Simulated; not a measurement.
# Cl14Na2Ti3ZrCs2, a composed functional: a self-consistent calculation at fixed positions

Program: an electronic-structure code (development build), plane waves with its own PAW datasets. The cell is a stack of two films. It was generated, and needn't be a real material.

## Input

Lengths are in Å, energies in eV and positions fractional. Keys for the starting density, mixing and convergence are left out.

```yaml
crystal:
  lattice:
    - [7.819548, 0.073054, 0.11899]
    - [-3.638863, 6.512016, 0.001593]
    - [0.202615, 0.116077, 13.031903]
  atoms:
    - { symbol: Cl, position: [0.569543, 0.942491, 0.424564], spin: 0.0 }
    - { symbol: Cl, position: [0.687896, 0.767909, 0.190338], spin: 0.0 }
    - { symbol: Cl, position: [0.699855, 0.240326, 0.18122], spin: 0.0 }
    - { symbol: Cl, position: [0.034939, 0.666356, 0.350112], spin: 0.0 }
    - { symbol: Cl, position: [0.198899, 0.019376, 0.090681], spin: 0.0 }
    - { symbol: Cl, position: [0.187306, 0.478062, 0.085215], spin: 0.0 }
    - { symbol: Na, position: [0.356853, 0.842819, 0.21939], spin: 0.0 }
    - { symbol: Na, position: [0.530047, 0.413373, 0.070184], spin: 0.0 }
    - { symbol: Cl, position: [0.04358, 0.194138, 0.33448], spin: 0.0 }
    - { symbol: Cl, position: [0.561404, 0.44318, 0.436973], spin: 0.0 }
    - { symbol: Ti, position: [0.796439, 0.310618, 0.385194], spin: 1.0 }
    - { symbol: Ti, position: [0.799415, 0.801954, 0.3897], spin: 1.0 }
    - { symbol: Ti, position: [0.945367, 0.131857, 0.137355], spin: 1.0 }
    - { symbol: Zr, position: [0.354482, 0.380974, 0.735797], spin: 0.0 }
    - { symbol: Cs, position: [0.692167, 0.04377, 0.84948], spin: 0.0 }
    - { symbol: Cs, position: [0.029231, 0.706254, 0.62997], spin: 0.0 }
    - { symbol: Cl, position: [0.661823, 0.530521, 0.833181], spin: 0.0 }
    - { symbol: Cl, position: [0.507674, 0.694517, 0.633003], spin: 0.0 }
    - { symbol: Cl, position: [0.042691, 0.212953, 0.629076], spin: 0.0 }
    - { symbol: Cl, position: [0.199261, 0.065219, 0.835047], spin: 0.0 }
    - { symbol: Cl, position: [0.206871, 0.539574, 0.842275], spin: 0.0 }
    - { symbol: Cl, position: [0.520098, 0.208899, 0.629999], spin: 0.0 }
kpoints:
  mp_grid: { grid: [3, 3, 2], shift: [0.0, 0.5, 0.5] }
magnetization:
  spin_polarized: true
scf:
  occupations: { method: fermi_dirac }
hamiltonian:
  pseudopotentials: { kind: paw }
  xc: { exchange: r2scan, correlation: pbe }
basis:
  ecutwfc: 500
```

## Result

- Free energy: -41268.0996 eV per cell, -1875.8227 eV per atom (its zero depends on the PAW datasets)
- Energy extrapolated to zero smearing: -41268.0798 eV per cell
- Valence electrons: 182
- k-points at the start of the run: 9
- Spin: collinear
- Total spin moment of the cell: about 6.0 μB

Electrons near each atom are the smooth valence density's integral over a sphere (radii in Å: Cl 1.28, Na 1.40, Ti 1.40, Zr 1.40, Cs 1.40). The spheres may overlap, only waves up to 11 Å⁻¹ are summed, and the values aren't ionic charges. The spin moments are the program's own, from other spheres that don't overlap.

| Atom | Electrons | Spin moment, μB |
|---|---|---|
| Cl 1 | 6.30 | 0.00 |
| Cl 2 | 6.28 | 0.00 |
| Cl 3 | 6.30 | 0.00 |
| Cl 4 | 6.32 | 0.01 |
| Cl 5 | 6.27 | 0.00 |
| Cl 6 | 6.28 | -0.01 |
| Na 7 | 8.17 | 0.00 |
| Na 8 | 8.16 | 0.00 |
| Cl 9 | 6.28 | 0.00 |
| Cl 10 | 6.29 | 0.00 |
| Ti 11 | 10.66 | 1.52 |
| Ti 12 | 10.61 | 1.56 |
| Ti 13 | 10.66 | 1.47 |
| Zr 14 | 9.86 | 0.01 |
| Cs 15 | 6.68 | 0.00 |
| Cs 16 | 6.68 | 0.01 |
| Cl 17 | 6.29 | 0.00 |
| Cl 18 | 6.29 | 0.00 |
| Cl 19 | 6.25 | 0.00 |
| Cl 20 | 6.30 | 0.00 |
| Cl 21 | 6.29 | 0.00 |
| Cl 22 | 6.26 | 0.00 |

Long-wave Fourier components of the smooth valence density, as its integral over the cell times exp(-iG·r), in electrons:

| h k l | d, Å | Re | Im |
|---|---|---|---|
| 0 0 1 | 13.026 | -8.46 | -16.3 |
| 1 0 0 | 6.859 | -4.02 | 10.6 |
| 1 -1 0 | 6.562 | 13.1 | 9.15 |
| 0 1 0 | 6.545 | -3.88 | -14.9 |
| 0 0 2 | 6.513 | -22.9 | -2.68 |
| 1 0 1 | 6.159 | 21.5 | -32.6 |
| 1 0 -1 | 5.982 | -24.3 | -4.78 |
| 1 -1 1 | 5.899 | 11.4 | 17.8 |
| 0 1 1 | 5.889 | 7.36 | -24.4 |
| 1 -1 -1 | 5.822 | 0.83 | -8.83 |
| 0 1 -1 | 5.808 | -3.08 | 5.03 |
| 1 0 2 | 4.809 | -22.0 | 13.1 |
| 1 -1 2 | 4.661 | 5.71 | -15.0 |
| 0 1 2 | 4.657 | -13.3 | -4.11 |

This state isn't known to be the ground state.
